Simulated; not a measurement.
# SbSe4Na3, PBE: a self-consistent calculation at fixed positions

Program: an electronic-structure code (development build), plane waves with its own PAW datasets. The cell is strained, with displaced atoms. It was generated, and needn't be a real material.

## Input

Lengths are in Å, energies in eV and positions fractional. Keys for the starting density, mixing and convergence are left out.

```yaml
crystal:
  lattice:
    - [-3.636355, 3.585014, 3.630978]
    - [3.649917, -3.577882, 3.637407]
    - [3.613015, 3.554541, -3.623846]
  atoms:
    - { symbol: Sb, position: [0.996341, 0.990154, 0.980045] }
    - { symbol: Se, position: [0.422048, 0.426424, 0.424388] }
    - { symbol: Se, position: [0.625775, 0.969326, 0.033744] }
    - { symbol: Se, position: [0.998464, 0.03777, 0.631076] }
    - { symbol: Se, position: [0.009328, 0.63827, 0.964341] }
    - { symbol: Na, position: [0.041348, 0.494059, 0.530544] }
    - { symbol: Na, position: [0.544027, 0.044177, 0.580115] }
    - { symbol: Na, position: [0.455623, 0.492481, 0.987831] }
kpoints:
  mp_grid: { grid: [4, 4, 4], shift: [0.5, 0.5, 0.5] }
magnetization:
  spin_polarized: false
scf:
  occupations: { method: fermi_dirac }
  lower_state_search: "off"
hamiltonian:
  pseudopotentials: { kind: paw }
  xc: pbe
basis:
  ecutwfc: 420
```

## Result

- Free energy: -32823.7656 eV per cell, -4102.9707 eV per atom (its zero depends on the PAW datasets)
- Energy extrapolated to zero smearing: -32823.7654 eV per cell
- Valence electrons: 106
- k-points at the start of the run: 32
- Spin: not polarised

Electrons near each atom are the smooth valence density's integral over a sphere (radii in Å: Sb 1.40, Se 1.40, Na 1.40). The spheres may overlap, only waves up to 11 Å⁻¹ are summed, and the values aren't ionic charges.

| Atom | Electrons |
|---|---|
| Sb 1 | 13.54 |
| Se 2 | 14.96 |
| Se 3 | 15.11 |
| Se 4 | 15.22 |
| Se 5 | 15.31 |
| Na 6 | 8.33 |
| Na 7 | 8.26 |
| Na 8 | 8.34 |

Long-wave Fourier components of the smooth valence density, as the integral over the cell of the density times exp(-iG·r), in electrons:

| h k l | d, Å | Re | Im |
|---|---|---|---|
| 0 1 0 | 5.147 | 9.54 | 1.71 |
| 1 0 -1 | 5.128 | 10.3 | -6.88 |
| 1 -1 0 | 5.108 | 14.4 | 8.93 |
| 1 0 0 | 5.098 | 10.1 | 0.86 |
| 0 1 -1 | 5.088 | 12.9 | 9.42 |
| 0 0 1 | 5.075 | 10.4 | 11.3 |
| 1 1 -1 | 3.634 | -6.00 | 4.06 |
| 1 -1 -1 | 3.631 | -5.41 | -1.49 |
| 1 -1 1 | 3.570 | -2.18 | -2.14 |
| 1 -2 0 | 2.966 | -3.52 | 24.4 |
| 0 2 -1 | 2.963 | -12.9 | -13.9 |
| 2 -1 -1 | 2.961 | -1.29 | -33.4 |
| 1 1 0 | 2.960 | 4.27 | 29.1 |
| 2 0 -1 | 2.959 | -2.56 | -22.9 |

This state isn't known to be the ground state.
